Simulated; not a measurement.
# Cs2Br6Hg2, PBE: a self-consistent calculation at fixed positions

Program: an electronic-structure code (development build), plane waves with its own PAW datasets. The cell is a known structure type with other elements put in, at an estimated volume. It was generated, and needn't be a real material.

## Input

Lengths are in Å, energies in eV and positions fractional. Keys for the starting density, mixing and convergence are left out.

```yaml
crystal:
  lattice:
    - [3.828586, 6.631305, 0.0]
    - [-3.828586, 6.631305, 0.0]
    - [0.0, 0.0, 6.382737]
  atoms:
    - { symbol: Cs, position: [0.3333, 0.3334, 0.75] }
    - { symbol: Cs, position: [0.6666, 0.6667, 0.25] }
    - { symbol: Br, position: [0.15754, 0.15754, 0.25] }
    - { symbol: Br, position: [0.84246, 0.31508, 0.75] }
    - { symbol: Br, position: [0.68492, 0.15754, 0.25] }
    - { symbol: Br, position: [0.84246, 0.84246, 0.75] }
    - { symbol: Br, position: [0.15754, 0.68492, 0.25] }
    - { symbol: Br, position: [0.31508, 0.84246, 0.75] }
    - { symbol: Hg, position: [0.0, 0.0, 0.0] }
    - { symbol: Hg, position: [0.0, 0.0, 0.5] }
kpoints:
  mp_grid: { grid: [3, 3, 3], shift: [0.0, 0.0, 0.5] }
magnetization:
  spin_polarized: false
scf:
  occupations: { method: fermi_dirac, width: 0.1223 }
  lower_state_search: "off"
hamiltonian:
  pseudopotentials: { kind: paw }
  xc: pbe
basis:
  ecutwfc: 420
```

## Result

- Free energy: -55675.6337 eV per cell, -5567.5634 eV per atom (its zero depends on the PAW datasets)
- Energy extrapolated to zero smearing: -55675.6337 eV per cell
- Valence electrons: 100
- k-points at the start of the run: 8
- Spin: not polarised

Electrons near each atom are the smooth valence density's integral over a sphere (radii in Å: Cs 1.40, Br 1.40, Hg 1.40). The spheres may overlap, only waves up to 11 Å⁻¹ are summed, and the values aren't ionic charges.

| Atom | Electrons |
|---|---|
| Cs 1 | 6.68 |
| Cs 2 | 6.68 |
| Br 3 | 6.17 |
| Br 4 | 6.17 |
| Br 5 | 6.17 |
| Br 6 | 6.17 |
| Br 7 | 6.17 |
| Br 8 | 6.17 |
| Hg 9 | 18.71 |
| Hg 10 | 18.71 |

Long-wave Fourier components of the smooth valence density, as the integral over the cell of the density times exp(-iG·r), in electrons:

| h k l | d, Å | Re | Im |
|---|---|---|---|
| 1 0 0 | 6.631 | 37.1 | 0.00 |
| 0 1 0 | 6.631 | 37.1 | 0.00 |
| 1 1 0 | 6.631 | 37.1 | 0.00 |
| 0 1 1 | 4.599 | 1.96 | 0.00 |
| 0 1 -1 | 4.599 | -1.96 | 0.00 |
| 1 0 1 | 4.599 | 1.96 | 0.00 |
| 1 0 -1 | 4.599 | -1.96 | 0.00 |
| 1 1 1 | 4.599 | -1.96 | 0.00 |
| 1 1 -1 | 4.599 | 1.96 | 0.00 |
| 1 -1 0 | 3.829 | 30.2 | 0.01 |
| 2 1 0 | 3.829 | 30.2 | 0.00 |
| 1 2 0 | 3.829 | 30.2 | 0.00 |
| 2 0 0 | 3.316 | 13.3 | 0.00 |
| 0 2 0 | 3.316 | 13.3 | 0.00 |

This state isn't known to be the ground state.
